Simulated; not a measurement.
# Ir2Fe2O6, r2SCAN +U: a self-consistent calculation at fixed positions

Program: an electronic-structure code (development build), plane waves with its own PAW datasets. The cell is a known structure type with other elements put in, at an estimated volume. It was generated, and needn't be a real material.

## Input

Lengths are in Å, energies in eV and positions fractional. Keys for the starting density, mixing and convergence are left out.

```yaml
crystal:
  lattice:
    - [3.52160354, 3.52160354, 0.0]
    - [3.52160354, -3.52160354, 0.0]
    - [0.0, 0.0, 3.64191821]
  atoms:
    - { symbol: Ir, position: [0.0, 0.0, 0.0] }
    - { symbol: Ir, position: [0.5, 0.5, 0.0] }
    - { symbol: Fe, position: [0.0, 0.5, 0.5284] }
    - { symbol: Fe, position: [0.5, 0.0, 0.5284] }
    - { symbol: O, position: [0.0, 0.5, 0.084] }
    - { symbol: O, position: [0.5, 0.0, 0.084] }
    - { symbol: O, position: [0.25, 0.25, 0.582] }
    - { symbol: O, position: [0.75, 0.75, 0.582] }
    - { symbol: O, position: [0.25, 0.75, 0.582] }
    - { symbol: O, position: [0.75, 0.25, 0.582] }
kpoints:
  mp_grid: { grid: [4, 4, 5], shift: [0.5, 0.5, 0.5] }
magnetization:
  spin_polarized: true
scf:
  occupations: { method: fermi_dirac }
hamiltonian:
  pseudopotentials: { kind: paw }
  xc: r2scan
  hubbard:
    projectors: all-electron-ortho-atomic
    sites: [{ species: Ir, l: d, u: 2.52, j: 0.85 }]
total_charge: -1
basis:
  ecutwfc: 500
```

## Result

- Free energy: -36245.3093 eV per cell, -3624.5309 eV per atom (its zero depends on the PAW datasets)
- Energy extrapolated to zero smearing: -36245.2400 eV per cell
- Valence electrons: 103
- k-points at the start of the run: 40 (the crystal's symmetry wasn't imposed)
- Spin: collinear
- Total spin moment of the cell: about 5.3 μB

Electrons near each atom are the smooth valence density's integral over a sphere (radii in Å: Ir 1.40, Fe 1.40, O 0.95). The spheres may overlap, only waves up to 11 Å⁻¹ are summed, and the values aren't ionic charges. The spin moments are the program's own, from other spheres that don't overlap.

| Atom | Electrons | Spin moment, μB |
|---|---|---|
| Ir 1 | 15.60 | -1.86 |
| Ir 2 | 15.62 | 1.95 |
| Fe 3 | 18.98 | 1.93 |
| Fe 4 | 18.98 | 1.93 |
| O 5 | 5.92 | 0.15 |
| O 6 | 5.92 | 0.15 |
| O 7 | 5.91 | 0.07 |
| O 8 | 5.91 | 0.07 |
| O 9 | 5.91 | 0.07 |
| O 10 | 5.91 | 0.07 |

Long-wave Fourier components of the smooth valence density, as its integral over the cell times exp(-iG·r), in electrons:

| h k l | d, Å | Re | Im |
|---|---|---|---|
| 0 0 1 | 3.642 | -9.93 | 9.15 |
| 1 1 0 | 3.522 | -11.5 | 0.00 |
| 1 -1 0 | 3.522 | -11.5 | 0.00 |
| 0 1 1 | 2.940 | -0.02 | 0.01 |
| 0 1 -1 | 2.940 | -0.02 | -0.01 |
| 1 0 1 | 2.940 | -0.02 | 0.00 |
| 1 0 -1 | 2.940 | -0.02 | -0.01 |
| 1 1 1 | 2.532 | 29.7 | 0.46 |
| 1 1 -1 | 2.532 | 29.7 | -0.46 |
| 1 -1 1 | 2.532 | 29.7 | 0.46 |
| 1 -1 -1 | 2.532 | 29.7 | -0.46 |
| 0 2 0 | 2.490 | 28.5 | 0.00 |
| 2 0 0 | 2.490 | 28.5 | 0.00 |
| 1 2 0 | 2.227 | 0.03 | 0.00 |

A later search on this cell and these settings reached a state 8.7 meV per atom lower, so the state above isn't the ground state.
